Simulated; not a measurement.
# CrSe, a composed functional: a self-consistent calculation at fixed positions

Program: an electronic-structure code (development build), plane waves with its own PAW datasets. The cell is a known structure type with other elements put in, at an estimated volume. It was generated, and needn't be a real material.

## Input

Lengths are in Å, energies in eV and positions fractional. Keys for the starting density, mixing and convergence are left out.

```yaml
crystal:
  lattice:
    - [0.0, 2.725784, 2.725784]
    - [2.725784, 0.0, 2.725784]
    - [2.725784, 2.725784, 0.0]
  atoms:
    - { symbol: Cr, position: [0.0, 0.0, 0.0], spin: 3.0 }
    - { symbol: Se, position: [0.25, 0.25, 0.25], spin: 0.0 }
kpoints:
  mp_grid: { grid: [6, 6, 6], shift: [0, 0, 0] }
magnetization:
  spin_polarized: true
scf:
  occupations: { method: cold, width: 0.0267 }
hamiltonian:
  pseudopotentials: { kind: paw }
  xc: { preset: r2scan0, exx: 0.06 }
basis:
  ecutwfc: 500
```

## Result

- Free energy: -8860.9958 eV per cell, -4430.4979 eV per atom (its zero depends on the PAW datasets)
- Energy extrapolated to zero smearing: -8860.9958 eV per cell
- Valence electrons: 30
- k-points at the start of the run: 16
- Spin: collinear
- Total spin moment of the cell: about 4.0 μB

Electrons near each atom are the smooth valence density's integral over a sphere (radii in Å: Cr 1.40, Se 1.40). The spheres may overlap, only waves up to 11 Å⁻¹ are summed, and the values aren't ionic charges. The spin moments are the program's own, from other spheres that don't overlap.

| Atom | Electrons | Spin moment, μB |
|---|---|---|
| Cr 1 | 13.47 | 3.40 |
| Se 2 | 15.51 | -0.11 |

Long-wave Fourier components of the smooth valence density, as the integral over the cell of the density times exp(-iG·r), in electrons:

| h k l | d, Å | Re | Im |
|---|---|---|---|
| 0 1 0 | 3.147 | 9.68 | -11.3 |
| 1 0 0 | 3.147 | 9.68 | -11.3 |
| 0 0 1 | 3.147 | 9.68 | -11.3 |
| 1 1 1 | 3.147 | 9.68 | 11.3 |
| 0 1 1 | 2.726 | -1.39 | 0.00 |
| 1 0 1 | 2.726 | -1.39 | 0.00 |
| 1 1 0 | 2.726 | -1.39 | 0.00 |
| 0 1 -1 | 1.927 | 13.9 | 0.00 |
| 1 0 -1 | 1.927 | 13.9 | 0.00 |
| 1 2 1 | 1.927 | 13.9 | 0.00 |
| 1 -1 0 | 1.927 | 13.9 | 0.00 |
| 2 1 1 | 1.927 | 13.9 | 0.00 |
| 1 1 2 | 1.927 | 13.9 | 0.00 |
| 0 1 2 | 1.644 | 5.23 | 6.22 |

This state isn't known to be the ground state.
